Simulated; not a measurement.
# Br8In4, a composed functional: a self-consistent calculation at fixed positions

Program: an electronic-structure code (development build), plane waves with its own PAW datasets. The cell is a known structure type with other elements put in, at an estimated volume. It was generated, and needn't be a real material.

## Input

Lengths are in Å, energies in eV and positions fractional. Keys for the starting density, mixing and convergence are left out.

```yaml
crystal:
  lattice:
    - [8.012706, 0.0, 0.0]
    - [0.0, 9.485199, 0.0]
    - [0.0, 0.0, 4.704718]
  atoms:
    - { symbol: Br, position: [0.8576, 0.0778, 0.25] }
    - { symbol: Br, position: [0.1424, 0.9222, 0.75] }
    - { symbol: Br, position: [0.3576, 0.4222, 0.25] }
    - { symbol: Br, position: [0.6424, 0.5778, 0.75] }
    - { symbol: Br, position: [0.4807, 0.8376, 0.25] }
    - { symbol: Br, position: [0.5193, 0.1624, 0.75] }
    - { symbol: Br, position: [0.9807, 0.6624, 0.25] }
    - { symbol: Br, position: [0.0193, 0.3376, 0.75] }
    - { symbol: In, position: [0.2657, 0.0884, 0.25] }
    - { symbol: In, position: [0.7343, 0.9116, 0.75] }
    - { symbol: In, position: [0.7657, 0.4116, 0.25] }
    - { symbol: In, position: [0.2343, 0.5884, 0.75] }
kpoints:
  mp_grid: { grid: [3, 2, 4], shift: [0.0, 0.0, 0.0] }
magnetization:
  spin_polarized: false
scf:
  occupations: { method: gaussian, width: 0.027 }
  lower_state_search: "off"
hamiltonian:
  pseudopotentials: { kind: paw }
  xc: { exchange: r2scan, correlation: pbesol }
basis:
  ecutwfc: 500
```

## Result

- Free energy: -44883.4256 eV per cell, -3740.2855 eV per atom (its zero depends on the PAW datasets)
- Energy extrapolated to zero smearing: -44883.4230 eV per cell
- Valence electrons: 108
- k-points at the start of the run: 12
- Spin: not polarised

Electrons near each atom are the smooth valence density's integral over a sphere (radii in Å: Br 1.40, In 1.40). The spheres may overlap, only waves up to 11 Å⁻¹ are summed, and the values aren't ionic charges.

| Atom | Electrons |
|---|---|
| Br 1 | 6.05 |
| Br 2 | 6.05 |
| Br 3 | 6.05 |
| Br 4 | 6.05 |
| Br 5 | 6.06 |
| Br 6 | 6.06 |
| Br 7 | 6.06 |
| Br 8 | 6.06 |
| In 9 | 11.08 |
| In 10 | 11.08 |
| In 11 | 11.08 |
| In 12 | 11.08 |

Long-wave Fourier components of the smooth valence density, as the integral over the cell of the density times exp(-iG·r), in electrons:

| h k l | d, Å | Re | Im |
|---|---|---|---|
| 1 1 0 | 6.121 | -2.98 | 0.00 |
| 1 -1 0 | 6.121 | -2.98 | 0.00 |
| 0 2 0 | 4.743 | 19.7 | 0.00 |
| 0 1 1 | 4.215 | -12.8 | 0.00 |
| 0 1 -1 | 4.215 | 12.8 | 0.00 |
| 1 2 0 | 4.081 | -19.8 | 0.00 |
| 1 -2 0 | 4.081 | 19.8 | 0.00 |
| 2 0 0 | 4.006 | -22.8 | 0.00 |
| 1 1 1 | 3.730 | -19.7 | 0.00 |
| 1 1 -1 | 3.730 | 19.7 | 0.00 |
| 1 -1 1 | 3.730 | -19.7 | 0.00 |
| 1 -1 -1 | 3.730 | 19.7 | 0.00 |
| 2 1 0 | 3.691 | 7.49 | 0.00 |
| 2 -1 0 | 3.691 | -7.49 | 0.00 |

This state isn't known to be the ground state.
